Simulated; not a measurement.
# Nb4Rh4B4, r2SCAN: a self-consistent calculation at fixed positions

Program: an electronic-structure code (development build), plane waves with its own PAW datasets. The cell is a known structure type with other elements put in, at an estimated volume. It was generated, and needn't be a real material.

## Input

Lengths are in Å, energies in eV and positions fractional. Keys for the starting density, mixing and convergence are left out.

```yaml
crystal:
  lattice:
    - [5.909344, 0.0, 0.0]
    - [0.0, 3.563202, 0.0]
    - [0.0, 0.0, 6.784833]
  atoms:
    - { symbol: Nb, position: [0.9746, 0.25, 0.6787] }
    - { symbol: Nb, position: [0.5254, 0.75, 0.1787] }
    - { symbol: Nb, position: [0.4746, 0.25, 0.8213] }
    - { symbol: Nb, position: [0.0254, 0.75, 0.3213] }
    - { symbol: Rh, position: [0.355, 0.25, 0.4382] }
    - { symbol: Rh, position: [0.145, 0.75, 0.9382] }
    - { symbol: Rh, position: [0.855, 0.25, 0.0618] }
    - { symbol: Rh, position: [0.645, 0.75, 0.5618] }
    - { symbol: B, position: [0.7389, 0.25, 0.3753] }
    - { symbol: B, position: [0.7611, 0.75, 0.8753] }
    - { symbol: B, position: [0.2389, 0.25, 0.1247] }
    - { symbol: B, position: [0.2611, 0.75, 0.6247] }
kpoints:
  mp_grid: { grid: [3, 5, 3], shift: [0.0, 0.5, 0.5] }
magnetization:
  spin_polarized: false
scf:
  occupations: { method: fermi_dirac }
  lower_state_search: "off"
hamiltonian:
  pseudopotentials: { kind: paw }
  xc: r2scan
basis:
  ecutwfc: 500
```

## Result

- Free energy: -44548.8518 eV per cell, -3712.4043 eV per atom (its zero depends on the PAW datasets)
- Energy extrapolated to zero smearing: -44548.7460 eV per cell
- Valence electrons: 132
- k-points at the start of the run: 12
- Spin: not polarised

Electrons near each atom are the smooth valence density's integral over a sphere (radii in Å: Nb 1.40, Rh 1.40, B 1.15). The spheres may overlap, only waves up to 11 Å⁻¹ are summed, and the values aren't ionic charges.

| Atom | Electrons |
|---|---|
| Nb 1 | 11.52 |
| Nb 2 | 11.52 |
| Nb 3 | 11.52 |
| Nb 4 | 11.52 |
| Rh 5 | 16.90 |
| Rh 6 | 16.90 |
| Rh 7 | 16.90 |
| Rh 8 | 16.90 |
| B 9 | 3.00 |
| B 10 | 3.00 |
| B 11 | 3.00 |
| B 12 | 3.00 |

Long-wave Fourier components of the smooth valence density, as its integral over the cell times exp(-iG·r), in electrons:

| h k l | d, Å | Re | Im |
|---|---|---|---|
| 1 0 1 | 4.456 | 15.1 | 0.00 |
| 1 0 -1 | 4.456 | 15.1 | 0.00 |
| 0 0 2 | 3.392 | 14.4 | 0.00 |
| 0 1 1 | 3.155 | 4.62 | 0.00 |
| 0 1 -1 | 3.155 | -4.62 | 0.00 |
| 2 0 0 | 2.955 | 9.30 | 0.00 |
| 1 0 2 | 2.942 | 21.3 | 0.00 |
| 1 0 -2 | 2.942 | -21.3 | 0.00 |
| 1 1 1 | 2.783 | 24.2 | 0.00 |
| 1 1 -1 | 2.783 | 24.2 | 0.00 |
| 1 -1 1 | 2.783 | -24.2 | 0.00 |
| 1 -1 -1 | 2.783 | -24.2 | 0.00 |
| 2 0 1 | 2.709 | 7.14 | 0.00 |
| 2 0 -1 | 2.709 | -7.14 | 0.00 |

This state isn't known to be the ground state.
